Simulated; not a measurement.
# Be2P2, r2SCAN: a self-consistent calculation at fixed positions

Program: an electronic-structure code (development build), plane waves with its own PAW datasets. The cell is a known structure type with other elements put in, at an estimated volume. It was generated, and needn't be a real material.

## Input

Lengths are in Å, energies in eV and positions fractional. Keys for the starting density, mixing and convergence are left out.

```yaml
crystal:
  lattice:
    - [0.0, 3.076383, 0.0]
    - [3.076383, 0.0, 0.0]
    - [1.538192, 1.538192, -5.264548]
  atoms:
    - { symbol: Be, position: [0.0, 0.0, 0.0] }
    - { symbol: Be, position: [0.75, 0.25, 0.5] }
    - { symbol: P, position: [0.5, 0.5, 0.0] }
    - { symbol: P, position: [0.25, 0.75, 0.5] }
kpoints:
  mp_grid: { grid: [6, 6, 4], shift: [0.0, 0.0, 0.5] }
magnetization:
  spin_polarized: false
scf:
  occupations: { method: methfessel_paxton, width: 0.236 }
  lower_state_search: "off"
hamiltonian:
  pseudopotentials: { kind: paw }
  xc: r2scan
basis:
  ecutwfc: 500
```

## Result

- Free energy: -1702.7011 eV per cell, -425.6753 eV per atom (its zero depends on the PAW datasets)
- Energy extrapolated to zero smearing: -1702.7015 eV per cell
- Valence electrons: 14
- k-points at the start of the run: 42
- Spin: not polarised

Electrons near each atom are the smooth valence density's integral over a sphere (radii in Å: Be 1.31, P 1.39). The spheres may overlap, only waves up to 11 Å⁻¹ are summed, and the values aren't ionic charges.

| Atom | Electrons |
|---|---|
| Be 1 | 2.18 |
| Be 2 | 2.18 |
| P 3 | 4.70 |
| P 4 | 4.70 |

Long-wave Fourier components of the smooth valence density, as its integral over the cell times exp(-iG·r), in electrons:

| h k l | d, Å | Re | Im |
|---|---|---|---|
| 0 1 0 | 2.953 | -1.24 | 1.24 |
| 0 1 1 | 2.953 | -1.24 | -1.24 |
| 1 0 0 | 2.953 | -1.24 | -1.24 |
| 1 0 1 | 2.953 | -1.24 | 1.24 |
| 0 0 2 | 2.632 | 3.51 | 0.00 |
| 0 1 2 | 2.313 | -0.62 | 0.62 |
| 0 1 -1 | 2.313 | -0.62 | -0.62 |
| 1 0 2 | 2.313 | -0.62 | -0.62 |
| 1 0 -1 | 2.313 | -0.62 | 0.62 |
| 1 1 2 | 2.010 | 0.55 | 0.00 |
| 1 1 0 | 2.010 | 0.55 | 0.00 |
| 1 -1 1 | 2.010 | 0.55 | 0.00 |
| 1 -1 -1 | 2.010 | 0.55 | 0.00 |
| 0 2 1 | 1.538 | -0.77 | 0.00 |

This state isn't known to be the ground state.
